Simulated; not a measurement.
# V2Cl2O2, PBE +U: a self-consistent calculation at fixed positions

Program: an electronic-structure code (development build), plane waves with its own PAW datasets. The cell is strained, with displaced atoms. It was generated, and needn't be a real material.

## Input

Lengths are in Å, energies in eV and positions fractional. Keys for the starting density, mixing and convergence are left out.

```yaml
crystal:
  lattice:
    - [3.74086, 0.010916, -0.025321]
    - [0.00953, 3.262715, -0.01058]
    - [-0.052987, -0.025361, 7.836318]
  atoms:
    - { symbol: V, position: [0.015173, 0.502502, 0.134585] }
    - { symbol: V, position: [0.483257, 0.011027, 0.902905] }
    - { symbol: Cl, position: [0.01756, 0.007256, 0.348803] }
    - { symbol: Cl, position: [0.44678, 0.479157, 0.676527] }
    - { symbol: O, position: [0.016504, 0.982059, 0.956403] }
    - { symbol: O, position: [0.526961, 0.493908, 0.042425] }
kpoints:
  mp_grid: { grid: [5, 6, 3], shift: [0.0, 0.5, 0.5] }
magnetization:
  spin_polarized: true
scf:
  occupations: { method: gaussian, width: 0.0624 }
hamiltonian:
  pseudopotentials: { kind: paw }
  xc: pbe
  hubbard:
    projectors: all-electron-ortho-atomic
    sites: [{ species: V, l: d, u: 3.15, j: 0.63 }]
total_charge: 1
basis:
  ecutwfc: 420
```

## Result

- Free energy: -9128.1399 eV per cell, -1521.3567 eV per atom (its zero depends on the PAW datasets)
- Energy extrapolated to zero smearing: -9128.1399 eV per cell
- Valence electrons: 51
- k-points at the start of the run: 45
- Spin: collinear
- Total spin moment of the cell: about 3.0 μB

Electrons near each atom are the smooth valence density's integral over a sphere (radii in Å: V 1.40, Cl 1.28, O 0.95). The spheres may overlap, only waves up to 11 Å⁻¹ are summed, and the values aren't ionic charges. The spin moments are the program's own, from other spheres that don't overlap.

| Atom | Electrons | Spin moment, μB |
|---|---|---|
| V 1 | 12.31 | 1.47 |
| V 2 | 12.79 | 0.83 |
| Cl 3 | 6.19 | -0.01 |
| Cl 4 | 6.10 | -0.04 |
| O 5 | 5.75 | -0.04 |
| O 6 | 5.78 | 0.00 |

Long-wave Fourier components of the smooth valence density, as its integral over the cell times exp(-iG·r), in electrons:

| h k l | d, Å | Re | Im |
|---|---|---|---|
| 0 0 1 | 7.836 | 22.1 | -1.55 |
| 0 0 2 | 3.918 | 6.41 | 0.20 |
| 1 0 0 | 3.741 | 0.39 | -3.49 |
| 1 0 -1 | 3.393 | -3.02 | 15.6 |
| 1 0 1 | 3.358 | -0.82 | -15.9 |
| 0 1 0 | 3.263 | -0.04 | -0.81 |
| 0 1 -1 | 3.019 | 0.13 | -6.89 |
| 0 1 1 | 3.005 | 1.16 | 7.34 |
| 1 0 -2 | 2.724 | -3.06 | 6.33 |
| 1 0 2 | 2.687 | -2.61 | -4.74 |
| 0 0 3 | 2.612 | 3.01 | 1.56 |
| 0 1 -2 | 2.515 | 3.78 | -21.8 |
| 0 1 2 | 2.499 | 3.95 | 22.3 |
| 1 1 0 | 2.466 | -1.74 | 0.75 |

This state isn't known to be the ground state.
